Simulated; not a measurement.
# RbSb, PBE: a self-consistent calculation at fixed positions

Program: an electronic-structure code (development build), plane waves with its own PAW datasets. The cell is a slab in vacuum. It was generated, and needn't be a real material.

## Input

Lengths are in Å, energies in eV and positions fractional. Keys for the starting density, mixing and convergence are left out.

```yaml
crystal:
  lattice:
    - [4.77481, 0.0, 0.0]
    - [2.399078, -4.123568, 0.0]
    - [0.0, 0.0, 18.85915083]
  atoms:
    - { symbol: Rb, position: [0.303923, 0.251269, 0.54929042] }
    - { symbol: Sb, position: [0.586106, 0.53186, 0.45070958] }
kpoints:
  mp_grid: { grid: [4, 5, 1], shift: [0.0, 0.5, 0.0] }
magnetization:
  spin_polarized: false
scf:
  occupations: { method: fermi_dirac }
  lower_state_search: "off"
hamiltonian:
  pseudopotentials: { kind: paw }
  xc: pbe
efield:
  axis: 3
  dipole_correction: true
basis:
  ecutwfc: 420
```

## Result

- Free energy: -9749.9892 eV per cell, -4874.9946 eV per atom (its zero depends on the PAW datasets)
- Energy extrapolated to zero smearing: -9749.9261 eV per cell
- Valence electrons: 24
- k-points at the start of the run: 11
- Spin: not polarised

Electrons near each atom are the smooth valence density's integral over a sphere (radii in Å: Rb 1.40, Sb 1.40). The spheres may overlap, only waves up to 11 Å⁻¹ are summed, and the values aren't ionic charges.

| Atom | Electrons |
|---|---|
| Rb 1 | 7.50 |
| Sb 2 | 12.92 |

Long-wave Fourier components of the smooth valence density, as its integral over the cell times exp(-iG·r), in electrons:

| h k l | d, Å | Re | Im |
|---|---|---|---|
| 0 0 1 | 18.859 | -22.4 | -1.93 |
| 0 0 2 | 9.430 | 18.1 | 3.54 |
| 0 0 3 | 6.286 | -12.2 | -4.60 |
| 0 0 4 | 4.715 | 5.99 | 5.05 |
| 1 1 0 | 4.137 | 2.81 | -5.53 |
| 1 0 0 | 4.127 | -11.3 | 0.32 |
| 0 1 0 | 4.124 | -10.9 | -3.48 |
| 1 1 1 | 4.041 | -5.41 | 1.17 |
| 1 1 -1 | 4.041 | 0.07 | 9.25 |
| 1 0 1 | 4.032 | 13.9 | 1.90 |
| 1 0 -1 | 4.032 | 7.36 | -2.55 |
| 0 1 1 | 4.028 | 12.6 | 6.43 |
| 0 1 -1 | 4.028 | 7.85 | 0.06 |
| 1 1 2 | 3.789 | 7.28 | 3.05 |

This state isn't known to be the ground state.
